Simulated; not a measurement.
# Au2SrSi2, r2SCAN: a self-consistent calculation at fixed positions

Program: an electronic-structure code (development build), plane waves with its own PAW datasets. The cell is strained, with displaced atoms. It was generated, and needn't be a real material.

## Input

Lengths are in Å, energies in eV and positions fractional. Keys for the starting density, mixing and convergence are left out.

```yaml
crystal:
  lattice:
    - [-0.008933, 4.477704, -0.007283]
    - [4.450698, -0.008933, -0.006113]
    - [2.227974, 2.242835, -5.163748]
  atoms:
    - { symbol: Au, position: [0.739349, 0.251488, 0.498875] }
    - { symbol: Au, position: [0.2237, 0.750657, 0.473359] }
    - { symbol: Sr, position: [0.997095, 0.011348, 0.987546] }
    - { symbol: Si, position: [0.312502, 0.34339, 0.301623] }
    - { symbol: Si, position: [0.642511, 0.628089, 0.75167] }
kpoints:
  mp_grid: { grid: [5, 5, 4], shift: [0.5, 0.0, 0.0] }
magnetization:
  spin_polarized: false
scf:
  occupations: { method: gaussian, width: 0.1042 }
  lower_state_search: "off"
hamiltonian:
  pseudopotentials: { kind: paw }
  xc: r2scan
basis:
  ecutwfc: 500
```

## Result

- Free energy: -31162.0928 eV per cell, -6232.4186 eV per atom (its zero depends on the PAW datasets)
- Energy extrapolated to zero smearing: -31162.0875 eV per cell
- Valence electrons: 56
- k-points at the start of the run: 51
- Spin: not polarised

Electrons near each atom are the smooth valence density's integral over a sphere (radii in Å: Au 1.40, Sr 1.40, Si 1.40). The spheres may overlap, only waves up to 11 Å⁻¹ are summed, and the values aren't ionic charges.

| Atom | Electrons |
|---|---|
| Au 1 | 18.09 |
| Au 2 | 18.13 |
| Sr 3 | 8.03 |
| Si 4 | 3.66 |
| Si 5 | 3.30 |

Long-wave Fourier components of the smooth valence density, as the integral over the cell of the density times exp(-iG·r), in electrons:

| h k l | d, Å | Re | Im |
|---|---|---|---|
| 0 0 1 | 5.157 | -25.2 | -2.08 |
| 1 0 1 | 4.112 | -0.58 | -0.09 |
| 1 0 0 | 4.102 | 5.60 | -0.01 |
| 0 1 1 | 4.090 | 5.93 | 0.45 |
| 0 1 0 | 4.082 | 3.63 | -0.67 |
| 1 -1 0 | 3.163 | -17.1 | -2.44 |
| 1 1 1 | 3.150 | -16.6 | -4.48 |
| 1 0 2 | 2.731 | 9.36 | 1.77 |
| 0 1 2 | 2.724 | 1.81 | -0.54 |
| 1 0 -1 | 2.723 | 5.99 | 0.20 |
| 0 1 -1 | 2.717 | 3.56 | -0.12 |
| 1 -1 1 | 2.697 | 24.4 | 5.03 |
| 1 -1 -1 | 2.696 | 24.7 | 0.70 |
| 1 1 2 | 2.693 | 23.8 | 6.18 |

This state isn't known to be the ground state.
